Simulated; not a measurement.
# Se2CrK, PBE: a self-consistent calculation at fixed positions

Program: an electronic-structure code (development build), plane waves with its own PAW datasets. The cell is strained, with displaced atoms. It was generated, and needn't be a real material.

## Input

Lengths are in Å, energies in eV and positions fractional. Keys for the starting density, mixing and convergence are left out.

```yaml
crystal:
  lattice:
    - [0.021356, 3.898476, -0.035275]
    - [3.322667, -1.930741, -0.028929]
    - [-0.994284, 2.011681, -7.603387]
  atoms:
    - { symbol: Se, position: [0.815778, 0.757003, 0.180862] }
    - { symbol: Se, position: [0.249333, 0.29526, 0.786333] }
    - { symbol: Cr, position: [0.51484, 0.04394, 0.002396] }
    - { symbol: K, position: [0.982745, 0.425824, 0.51601] }
kpoints:
  mp_grid: { grid: [5, 5, 3], shift: [0.0, 0.0, 0.0] }
magnetization:
  spin_polarized: false
scf:
  occupations: { method: fermi_dirac }
  lower_state_search: "off"
hamiltonian:
  pseudopotentials: { kind: paw }
  xc: pbe
basis:
  ecutwfc: 420
```

## Result

- Free energy: -15854.9282 eV per cell, -3963.7321 eV per atom (its zero depends on the PAW datasets)
- Energy extrapolated to zero smearing: -15854.7990 eV per cell
- Valence electrons: 55
- k-points at the start of the run: 38
- Spin: not polarised

Electrons near each atom are the smooth valence density's integral over a sphere (radii in Å: Se 1.40, Cr 1.40, K 1.40). The spheres may overlap, only waves up to 11 Å⁻¹ are summed, and the values aren't ionic charges.

| Atom | Electrons |
|---|---|
| Se 1 | 15.01 |
| Se 2 | 14.99 |
| Cr 3 | 12.94 |
| K 4 | 7.90 |

Long-wave Fourier components of the smooth valence density, as its integral over the cell times exp(-iG·r), in electrons:

| h k l | d, Å | Re | Im |
|---|---|---|---|
| 0 0 1 | 7.598 | 14.8 | 1.64 |
| 0 0 2 | 3.799 | -2.82 | -5.55 |
| 1 0 0 | 3.329 | 0.31 | 0.53 |
| 1 -1 1 | 3.314 | -4.79 | -4.08 |
| 0 1 0 | 3.310 | 1.87 | -4.75 |
| 1 0 1 | 3.267 | 7.51 | -1.29 |
| 1 -1 0 | 3.212 | 6.95 | -0.79 |
| 0 1 -1 | 3.175 | -7.49 | 6.21 |
| 0 1 1 | 2.912 | 32.5 | -2.04 |
| 1 -1 2 | 2.889 | -32.9 | -2.12 |
| 1 0 -1 | 2.870 | -31.0 | 5.18 |
| 1 0 2 | 2.755 | 4.88 | 0.69 |
| 1 -1 -1 | 2.697 | 8.16 | -4.68 |
| 0 1 -2 | 2.655 | -4.81 | -1.12 |

This state isn't known to be the ground state.
